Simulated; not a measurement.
# Co13Cl2, r2SCAN: a self-consistent calculation at fixed positions

Program: an electronic-structure code (development build), plane waves with its own PAW datasets. The cell is a known structure type with other elements put in, at an estimated volume. It was generated, and needn't be a real material.

## Input

Lengths are in Å, energies in eV and positions fractional. Keys for the starting density, mixing and convergence are left out.

```yaml
crystal:
  lattice:
    - [3.433661, 1.982405, 5.155738]
    - [-3.433636, 1.982405, 5.155738]
    - [-1.3e-05, -3.96481, 5.155738]
  atoms:
    - { symbol: Co, position: [0.2096, 0.6921, 0.2096] }
    - { symbol: Co, position: [0.2096, 0.2096, 0.6921] }
    - { symbol: Co, position: [0.6921, 0.2096, 0.2096] }
    - { symbol: Co, position: [0.7904, 0.3079, 0.7904] }
    - { symbol: Co, position: [0.3079, 0.7904, 0.7904] }
    - { symbol: Co, position: [0.7904, 0.7904, 0.3079] }
    - { symbol: Co, position: [0.0032, 0.6439, 0.0031] }
    - { symbol: Co, position: [0.0031, 0.0032, 0.6439] }
    - { symbol: Co, position: [0.6439, 0.0031, 0.0032] }
    - { symbol: Co, position: [0.9969, 0.3561, 0.9968] }
    - { symbol: Co, position: [0.3561, 0.9968, 0.9969] }
    - { symbol: Co, position: [0.9968, 0.9969, 0.3561] }
    - { symbol: Cl, position: [0.3744, 0.3744, 0.3744] }
    - { symbol: Cl, position: [0.6256, 0.6256, 0.6256] }
    - { symbol: Co, position: [0.5, 0.5, 0.5] }
kpoints:
  mp_grid: { grid: [3, 3, 3], shift: [0.5, 0.5, 0.5] }
magnetization:
  spin_polarized: false
scf:
  occupations: { method: fermi_dirac }
  lower_state_search: "off"
hamiltonian:
  pseudopotentials: { kind: paw }
  xc: r2scan
basis:
  ecutwfc: 500
```

## Result

- Free energy: -68855.9019 eV per cell, -4590.3935 eV per atom (its zero depends on the PAW datasets)
- Energy extrapolated to zero smearing: -68855.3938 eV per cell
- Valence electrons: 235
- k-points at the start of the run: 10
- Spin: not polarised

Electrons near each atom are the smooth valence density's integral over a sphere (radii in Å: Co 1.39, Cl 1.28). The spheres may overlap, only waves up to 11 Å⁻¹ are summed, and the values aren't ionic charges.

| Atom | Electrons |
|---|---|
| Co 1 | 17.57 |
| Co 2 | 17.57 |
| Co 3 | 17.57 |
| Co 4 | 17.57 |
| Co 5 | 17.57 |
| Co 6 | 17.57 |
| Co 7 | 17.45 |
| Co 8 | 17.45 |
| Co 9 | 17.45 |
| Co 10 | 17.45 |
| Co 11 | 17.45 |
| Co 12 | 17.45 |
| Cl 13 | 7.57 |
| Cl 14 | 7.57 |
| Co 15 | 17.34 |

Long-wave Fourier components of the smooth valence density, as its integral over the cell times exp(-iG·r), in electrons:

| h k l | d, Å | Re | Im |
|---|---|---|---|
| 1 0 0 | 5.551 | 23.8 | 0.00 |
| 0 0 1 | 5.551 | 23.8 | 0.00 |
| 0 1 0 | 5.551 | 23.8 | 0.00 |
| 1 1 1 | 5.156 | 8.82 | 0.00 |
| 0 1 1 | 4.714 | 31.2 | 0.00 |
| 1 0 1 | 4.714 | 31.2 | 0.00 |
| 1 1 0 | 4.714 | 31.2 | 0.00 |
| 1 0 -1 | 3.434 | -12.3 | -0.03 |
| 1 -1 0 | 3.434 | -12.3 | 0.03 |
| 0 1 -1 | 3.434 | -12.3 | 0.03 |
| 2 1 1 | 3.242 | -45.2 | 0.00 |
| 1 1 2 | 3.242 | -45.2 | 0.00 |
| 1 2 1 | 3.242 | -45.2 | 0.00 |
| 1 -1 -1 | 2.920 | -85.0 | 0.00 |

This state isn't known to be the ground state.
